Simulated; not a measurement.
# MnSb2O6, PBE: a self-consistent calculation at fixed positions

Program: an electronic-structure code (development build), plane waves with its own PAW datasets. The cell matches entry 4342220 of the Crystallography Open Database, at 0.996 times its volume per atom.

## Input

Lengths are in Å, energies in eV and positions fractional. Keys for the starting density, mixing and convergence are left out.

```yaml
crystal:
  lattice:
    - [5.199112, 0.0, 0.0]
    - [-2.599551, 4.50256, 0.0]
    - [0.0, 0.0, 4.656152]
  atoms:
    - { symbol: Mn, position: [0.0, 0.0, 0.0] }
    - { symbol: Sb, position: [0.33333, 0.66667, 0.5] }
    - { symbol: Sb, position: [0.66667, 0.33333, 0.5] }
    - { symbol: O, position: [0.3565, 0.0, 0.2677] }
    - { symbol: O, position: [0.0, 0.3565, 0.2677] }
    - { symbol: O, position: [0.6435, 0.6435, 0.2677] }
    - { symbol: O, position: [0.0, 0.6435, 0.7323] }
    - { symbol: O, position: [0.6435, 0.0, 0.7323] }
    - { symbol: O, position: [0.3565, 0.3565, 0.7323] }
kpoints:
  mp_grid: { grid: [4, 4, 4], shift: [0.0, 0.0, 0.0] }
magnetization:
  spin_polarized: false
scf:
  occupations: { method: fermi_dirac }
  lower_state_search: "off"
hamiltonian:
  pseudopotentials: { kind: paw }
  xc: pbe
basis:
  ecutwfc: 420
```

## Result

- Free energy: -20266.7182 eV per cell, -2251.8576 eV per atom (its zero depends on the PAW datasets)
- Energy extrapolated to zero smearing: -20266.5885 eV per cell
- Valence electrons: 81
- k-points at the start of the run: 13
- Spin: not polarised

Electrons near each atom are the smooth valence density's integral over a sphere (radii in Å: Mn 1.40, Sb 1.40, O 0.95). The spheres may overlap, only waves up to 11 Å⁻¹ are summed, and the values aren't ionic charges.

| Atom | Electrons |
|---|---|
| Mn 1 | 14.01 |
| Sb 2 | 13.97 |
| Sb 3 | 13.97 |
| O 4 | 5.74 |
| O 5 | 5.74 |
| O 6 | 5.74 |
| O 7 | 5.74 |
| O 8 | 5.74 |
| O 9 | 5.74 |

Long-wave Fourier components of the smooth valence density, as its integral over the cell times exp(-iG·r), in electrons:

| h k l | d, Å | Re | Im |
|---|---|---|---|
| 0 0 1 | 4.656 | -13.8 | 0.00 |
| 0 1 0 | 4.503 | -1.38 | 0.00 |
| 1 0 0 | 4.503 | -1.38 | 0.00 |
| 1 -1 0 | 4.503 | -1.38 | 0.00 |
| 0 1 1 | 3.237 | 20.1 | 0.00 |
| 0 1 -1 | 3.237 | 20.1 | 0.00 |
| 1 0 1 | 3.237 | 20.1 | 0.00 |
| 1 0 -1 | 3.237 | 20.1 | 0.00 |
| 1 -1 1 | 3.237 | 20.1 | 0.00 |
| 1 -1 -1 | 3.237 | 20.1 | 0.00 |
| 1 1 0 | 2.600 | 13.0 | 0.00 |
| 1 -2 0 | 2.600 | 13.0 | 0.00 |
| 2 -1 0 | 2.600 | 13.0 | 0.00 |
| 0 0 2 | 2.328 | 1.76 | 0.00 |

This state isn't known to be the ground state.
